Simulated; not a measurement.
# Se4Nb2Na2, PBE: a self-consistent calculation at fixed positions

Program: an electronic-structure code (development build), plane waves with its own PAW datasets. The cell is strained, with displaced atoms. It was generated, and needn't be a real material.

## Input

Lengths are in Å, energies in eV and positions fractional. Keys for the starting density, mixing and convergence are left out.

```yaml
crystal:
  lattice:
    - [1.700446, 2.932458, 0.009013]
    - [-1.692564, 2.927908, 0.007899]
    - [0.004925, 0.043165, 14.901993]
  atoms:
    - { symbol: Se, position: [0.250578, 0.285744, 0.141984] }
    - { symbol: Se, position: [0.738257, 0.615602, 0.643238] }
    - { symbol: Se, position: [0.400026, 0.308593, 0.351539] }
    - { symbol: Se, position: [0.698612, 0.622218, 0.854921] }
    - { symbol: Nb, position: [0.935083, 0.012207, 0.244398] }
    - { symbol: Nb, position: [0.020924, 0.929867, 0.74964] }
    - { symbol: Na, position: [0.980009, 0.012673, 0.00566] }
    - { symbol: Na, position: [0.053759, 0.034772, 0.506038] }
kpoints:
  mp_grid: { grid: [6, 6, 2], shift: [0.0, 0.5, 0.0] }
magnetization:
  spin_polarized: false
scf:
  occupations: { method: fermi_dirac }
  lower_state_search: "off"
hamiltonian:
  pseudopotentials: { kind: paw }
  xc: pbe
basis:
  ecutwfc: 420
```

## Result

- Free energy: -33959.1201 eV per cell, -4244.8900 eV per atom (its zero depends on the PAW datasets)
- Energy extrapolated to zero smearing: -33959.1170 eV per cell
- Valence electrons: 108
- k-points at the start of the run: 36
- Spin: not polarised

Electrons near each atom are the smooth valence density's integral over a sphere (radii in Å: Se 1.40, Nb 1.40, Na 1.40). The spheres may overlap, only waves up to 11 Å⁻¹ are summed, and the values aren't ionic charges.

| Atom | Electrons |
|---|---|
| Se 1 | 15.50 |
| Se 2 | 15.42 |
| Se 3 | 15.44 |
| Se 4 | 15.37 |
| Nb 5 | 11.86 |
| Nb 6 | 11.74 |
| Na 7 | 8.40 |
| Na 8 | 8.37 |

Long-wave Fourier components of the smooth valence density, as its integral over the cell times exp(-iG·r), in electrons:

| h k l | d, Å | Re | Im |
|---|---|---|---|
| 0 0 1 | 14.902 | 0.78 | -0.10 |
| 0 0 2 | 7.451 | -21.0 | -2.48 |
| 0 0 3 | 4.967 | -0.51 | 0.52 |
| 0 0 4 | 3.725 | -12.6 | -3.13 |
| 0 0 5 | 2.980 | -0.43 | 0.20 |
| 1 0 0 | 2.940 | 12.5 | 4.26 |
| 0 1 0 | 2.933 | 3.61 | -5.56 |
| 1 1 0 | 2.930 | 0.36 | -4.45 |
| 1 0 1 | 2.886 | -21.9 | 3.86 |
| 1 0 -1 | 2.882 | 30.0 | -4.45 |
| 0 1 1 | 2.879 | -29.2 | -7.55 |
| 1 1 1 | 2.878 | 22.1 | 0.17 |
| 0 1 -1 | 2.877 | 32.0 | 8.34 |
| 1 1 -1 | 2.872 | -27.0 | -2.97 |

This state isn't known to be the ground state.
